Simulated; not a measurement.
# Mn2S2, LDA: a self-consistent calculation at fixed positions

Program: an electronic-structure code (development build), plane waves with its own PAW datasets. The cell is a known structure type with other elements put in, at an estimated volume, with no exact symmetry. It was generated, and needn't be a real material.

## Input

Lengths are in Å, energies in eV and positions fractional. Keys for the starting density, mixing and convergence are left out.

```yaml
crystal:
  lattice:
    - [-2.585727, 4.915161, 2.531209]
    - [2.533713, 0.031638, 2.415919]
    - [2.656876, 2.538918, -0.091525]
  atoms:
    - { symbol: Mn, position: [0.002743, 0.977093, 0.032254], spin: 3.92, spin_axis: [0.0, 0.0, 1.0] }
    - { symbol: Mn, position: [0.492169, 0.56132, 0.947501], spin: 3.92, spin_axis: [0.98727, 0.0, 0.15906] }
    - { symbol: S, position: [0.237893, 0.731109, 0.532767] }
    - { symbol: S, position: [0.739128, 0.226664, 0.526033] }
kpoints:
  mp_grid: { grid: [3, 6, 6], shift: [0.0, 0.0, 0.0] }
magnetization:
  noncollinear: true
  spin_orbit: false
scf:
  occupations: { method: fermi_dirac, width: 0.0399 }
hamiltonian:
  pseudopotentials: { kind: paw }
  xc: lda
basis:
  ecutwfc: 420
```

## Result

The moments were held by a constraint that the input above leaves out: spin_locking {"lock_directions": true}.

- Free energy: -9422.4637 eV per cell, -2355.6159 eV per atom (its zero depends on the PAW datasets)
- Energy extrapolated to zero smearing: -9422.4573 eV per cell
- Valence electrons: 42
- k-points at the start of the run: 56
- Spin: spinor wavefunctions
- Total spin moment of the cell: about (4.2, 0.0, 5.0) μB

Electrons near each atom are the smooth valence density's integral over a sphere (radii in Å: Mn 1.40, S 1.32). The spheres may overlap, only waves up to 11 Å⁻¹ are summed, and the values aren't ionic charges. The spin moments are the program's own, under a smooth weight round each atom that overlaps its neighbours', so an atom can show some of a neighbour's spin and they needn't add up to the total.

| Atom | Electrons | Spin moment (x, y, z), μB |
|---|---|---|
| Mn 1 | 14.20 | 0.02, 0.00, 3.63 |
| Mn 2 | 14.30 | 3.54, 0.00, 0.59 |
| S 3 | 5.49 | 0.12, 0.00, 0.14 |
| S 4 | 5.45 | 0.14, 0.00, 0.12 |

Long-wave Fourier components of the smooth valence density, as its integral over the cell times exp(-iG·r), in electrons:

| h k l | d, Å | Re | Im |
|---|---|---|---|
| 1 0 0 | 5.846 | 0.05 | -0.88 |
| 0 1 1 | 3.092 | -0.20 | -0.03 |
| 1 0 1 | 3.070 | 0.60 | -6.21 |
| 0 0 1 | 3.025 | 14.8 | 2.31 |
| 0 1 0 | 2.967 | 0.73 | 5.38 |
| 2 0 0 | 2.923 | 15.3 | -0.10 |
| 1 1 1 | 2.884 | 15.3 | -0.94 |
| 1 -1 0 | 2.839 | 14.2 | 2.94 |
| 1 -1 -1 | 2.603 | 22.7 | 1.86 |
| 2 0 1 | 2.489 | 20.7 | 1.51 |
| 1 1 0 | 2.487 | 21.1 | -1.16 |
| 1 0 -1 | 2.418 | 0.12 | 4.15 |
| 2 -1 0 | 2.276 | 0.79 | -5.51 |
| 2 1 1 | 2.268 | 0.06 | -1.15 |
